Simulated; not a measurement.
# SeBi2O2, a composed functional: a self-consistent calculation at fixed positions

Program: an electronic-structure code (development build), plane waves with its own PAW datasets. The cell is a known structure type with other elements put in, at an estimated volume, with no exact symmetry. It was generated, and needn't be a real material.

## Input

Lengths are in Å, energies in eV and positions fractional. Keys for the starting density, mixing and convergence are left out.

```yaml
crystal:
  lattice:
    - [0.09254557, 4.0121253, -0.11810132]
    - [3.92715192, 0.09254557, 0.05328519]
    - [1.92622448, 2.23768281, -6.61797476]
  atoms:
    - { symbol: Se, position: [0.009119, 0.994584, 0.002415] }
    - { symbol: Bi, position: [0.365327, 0.339358, 0.287881] }
    - { symbol: Bi, position: [0.635613, 0.645114, 0.711603] }
    - { symbol: O, position: [0.501792, 0.994067, 0.001343] }
    - { symbol: O, position: [0.996181, 0.496517, 0.993981] }
kpoints:
  mp_grid: { grid: [5, 5, 3], shift: [0.0, 0.0, 0.0] }
magnetization:
  spin_polarized: false
scf:
  occupations: { method: tetrahedron }
  lower_state_search: "off"
hamiltonian:
  pseudopotentials: { kind: paw }
  xc: { exchange: r2scan, correlation: pbe }
basis:
  ecutwfc: 500
```

## Result

- Free energy: -31426.8713 eV per cell, -6285.3743 eV per atom (its zero depends on the PAW datasets)
- Valence electrons: 58
- k-points at the start of the run: 38
- Spin: not polarised

Electrons near each atom are the smooth valence density's integral over a sphere (radii in Å: Se 1.40, Bi 1.40, O 0.95). The spheres may overlap, only waves up to 11 Å⁻¹ are summed, and the values aren't ionic charges.

| Atom | Electrons |
|---|---|
| Se 1 | 15.43 |
| Bi 2 | 12.51 |
| Bi 3 | 12.50 |
| O 4 | 5.68 |
| O 5 | 5.71 |

Long-wave Fourier components of the smooth valence density, as the integral over the cell of the density times exp(-iG·r), in electrons:

| h k l | d, Å | Re | Im |
|---|---|---|---|
| 0 0 1 | 6.575 | 19.7 | -0.06 |
| 1 0 1 | 3.894 | 1.15 | -0.46 |
| 0 1 0 | 3.789 | 1.26 | -0.04 |
| 1 0 0 | 3.769 | -0.46 | -0.48 |
| 0 1 1 | 3.730 | -0.36 | -0.54 |
| 0 0 2 | 3.288 | 5.35 | -0.11 |
| 1 0 2 | 3.046 | 25.5 | -0.36 |
| 0 1 -1 | 2.965 | 24.9 | 1.47 |
| 0 1 2 | 2.883 | 23.6 | 0.40 |
| 1 0 -1 | 2.874 | 23.6 | -0.53 |
| 1 1 1 | 2.871 | 16.7 | -0.14 |
| 1 -1 0 | 2.737 | 15.7 | -1.46 |
| 1 1 2 | 2.652 | -1.37 | -1.22 |
| 1 1 0 | 2.611 | -1.33 | -0.65 |

This state isn't known to be the ground state.
